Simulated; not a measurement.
# Bi2YIS4, HSE06: a self-consistent calculation at fixed positions

Program: an electronic-structure code (development build), plane waves with its own PAW datasets. The cell is a known structure type with other elements put in, then strained and with its atoms displaced. It was generated, and needn't be a real material.

## Input

Lengths are in Å, energies in eV and positions fractional. Keys for the starting density, mixing and convergence are left out.

```yaml
crystal:
  lattice:
    - [4.346399, -0.008264, -0.040118]
    - [-0.008264, 4.36024, -0.008765]
    - [-0.098316, -0.021481, 10.493721]
  atoms:
    - { symbol: Bi, position: [0.525636, 0.498961, 0.737169] }
    - { symbol: Bi, position: [0.449405, 0.522276, 0.270154] }
    - { symbol: "Y", position: [0.995878, 0.007803, 0.993434] }
    - { symbol: I, position: [0.993885, 0.974563, 0.503488] }
    - { symbol: S, position: [0.554268, 0.972746, 0.855019] }
    - { symbol: S, position: [0.005584, 0.489766, 0.891779] }
    - { symbol: S, position: [0.570533, 0.050183, 0.154567] }
    - { symbol: S, position: [0.018704, 0.564282, 0.142978] }
kpoints:
  mp_grid: { grid: [3, 3, 1], shift: [0, 0, 0] }
magnetization:
  spin_polarized: false
scf:
  occupations: { method: fermi_dirac }
hamiltonian:
  pseudopotentials: { kind: paw }
  xc: hse06
basis:
  ecutwfc: 420
```

## Result

The hybrid ran on the mesh above. Its free energy and density were then corrected to a 4×4×2 mesh, by adding the change that a PBE run showed between the two meshes.

- Free energy: -39782.1339 eV per cell, -4972.7667 eV per atom (its zero depends on the PAW datasets)
- Valence electrons: 82
- k-points at the start of the run: 5
- Spin: not polarised

Electrons near each atom are the smooth valence density's integral over a sphere (radii in Å: Bi 1.40, Y 1.40, I 1.40, S 1.32). The spheres may overlap, only waves up to 11 Å⁻¹ are summed, and the values aren't ionic charges.

| Atom | Electrons |
|---|---|
| Bi 1 | 12.74 |
| Bi 2 | 12.89 |
| Y 3 | 9.38 |
| I 4 | 15.07 |
| S 5 | 5.70 |
| S 6 | 5.68 |
| S 7 | 5.59 |
| S 8 | 5.72 |

Long-wave Fourier components of the smooth valence density, as its integral over the cell times exp(-iG·r), in electrons:

| h k l | d, Å | Re | Im |
|---|---|---|---|
| 0 0 1 | 10.492 | 5.54 | -0.28 |
| 0 0 2 | 5.246 | -3.36 | 1.25 |
| 0 1 0 | 4.360 | -0.58 | 3.91 |
| 1 0 0 | 4.346 | 0.67 | 1.63 |
| 1 0 -1 | 4.042 | 2.41 | 1.69 |
| 0 1 -1 | 4.032 | -5.36 | -2.82 |
| 0 1 1 | 4.021 | -2.76 | -1.27 |
| 1 0 1 | 3.989 | -6.87 | 0.87 |
| 0 0 3 | 3.497 | -10.8 | 3.29 |
| 1 0 -2 | 3.378 | 34.7 | 2.02 |
| 0 1 -2 | 3.360 | 32.3 | 1.08 |
| 0 1 2 | 3.346 | 31.6 | -0.60 |
| 1 0 2 | 3.317 | 35.7 | 0.17 |
| 1 -1 0 | 3.084 | 20.0 | 2.65 |

This state isn't known to be the ground state.
